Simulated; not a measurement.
# Fe2Nb4S8, a composed functional: a self-consistent calculation at fixed positions

Program: an electronic-structure code (development build), plane waves with its own PAW datasets. The cell is a known structure type with other elements put in, at an estimated volume. It was generated, and needn't be a real material.

## Input

Lengths are in Å, energies in eV and positions fractional. Keys for the starting density, mixing and convergence are left out.

```yaml
crystal:
  lattice:
    - [0.0, 5.18414691, 5.18414691]
    - [5.18414691, 0.0, 5.18414691]
    - [5.18414691, 5.18414691, 0.0]
  atoms:
    - { symbol: Fe, position: [0.0, 0.0, 0.0] }
    - { symbol: Fe, position: [0.25, 0.25, 0.25] }
    - { symbol: Nb, position: [0.625, 0.625, 0.625] }
    - { symbol: Nb, position: [0.125, 0.625, 0.625] }
    - { symbol: Nb, position: [0.625, 0.625, 0.125] }
    - { symbol: Nb, position: [0.625, 0.125, 0.625] }
    - { symbol: S, position: [0.386, 0.386, 0.386] }
    - { symbol: S, position: [0.408, 0.864, 0.864] }
    - { symbol: S, position: [0.386, 0.386, 0.842] }
    - { symbol: S, position: [0.864, 0.408, 0.864] }
    - { symbol: S, position: [0.842, 0.386, 0.386] }
    - { symbol: S, position: [0.864, 0.864, 0.864] }
    - { symbol: S, position: [0.386, 0.842, 0.386] }
    - { symbol: S, position: [0.864, 0.864, 0.408] }
kpoints:
  mp_grid: { grid: [3, 3, 3], shift: [0.0, 0.0, 0.0] }
magnetization:
  spin_polarized: false
scf:
  occupations: { method: fermi_dirac }
  lower_state_search: "off"
hamiltonian:
  pseudopotentials: { kind: paw }
  xc: { exchange: rpw86, correlation: none }
basis:
  ecutwfc: 420
```

## Result

- Free energy: -34285.4028 eV per cell, -2448.9573 eV per atom (its zero depends on the PAW datasets)
- Energy extrapolated to zero smearing: -34285.0789 eV per cell
- Valence electrons: 132
- k-points at the start of the run: 4
- Spin: not polarised

Electrons near each atom are the smooth valence density's integral over a sphere (radii in Å: Fe 1.40, Nb 1.40, S 1.32). The spheres may overlap, only waves up to 11 Å⁻¹ are summed, and the values aren't ionic charges.

| Atom | Electrons |
|---|---|
| Fe 1 | 15.32 |
| Fe 2 | 15.32 |
| Nb 3 | 11.39 |
| Nb 4 | 11.39 |
| Nb 5 | 11.39 |
| Nb 6 | 11.39 |
| S 7 | 5.58 |
| S 8 | 5.58 |
| S 9 | 5.58 |
| S 10 | 5.58 |
| S 11 | 5.58 |
| S 12 | 5.58 |
| S 13 | 5.58 |
| S 14 | 5.58 |

Long-wave Fourier components of the smooth valence density, as its integral over the cell times exp(-iG·r), in electrons:

| h k l | d, Å | Re | Im |
|---|---|---|---|
| 0 0 1 | 5.986 | -3.47 | 3.47 |
| 0 1 0 | 5.986 | -3.47 | 3.47 |
| 1 0 0 | 5.986 | -3.47 | 3.47 |
| 1 1 1 | 5.986 | -3.47 | -3.47 |
| 1 2 1 | 3.666 | 25.6 | 0.00 |
| 2 1 1 | 3.666 | 25.6 | 0.00 |
| 0 1 -1 | 3.666 | 25.6 | 0.00 |
| 1 0 -1 | 3.666 | 25.6 | 0.00 |
| 1 1 2 | 3.666 | 25.6 | 0.00 |
| 1 -1 0 | 3.666 | 25.6 | 0.00 |
| 0 1 2 | 3.126 | 21.1 | 21.1 |
| 0 2 1 | 3.126 | 21.1 | 21.1 |
| 1 0 2 | 3.126 | 21.1 | 21.1 |
| 1 1 -1 | 3.126 | 21.1 | -21.1 |

This state isn't known to be the ground state.
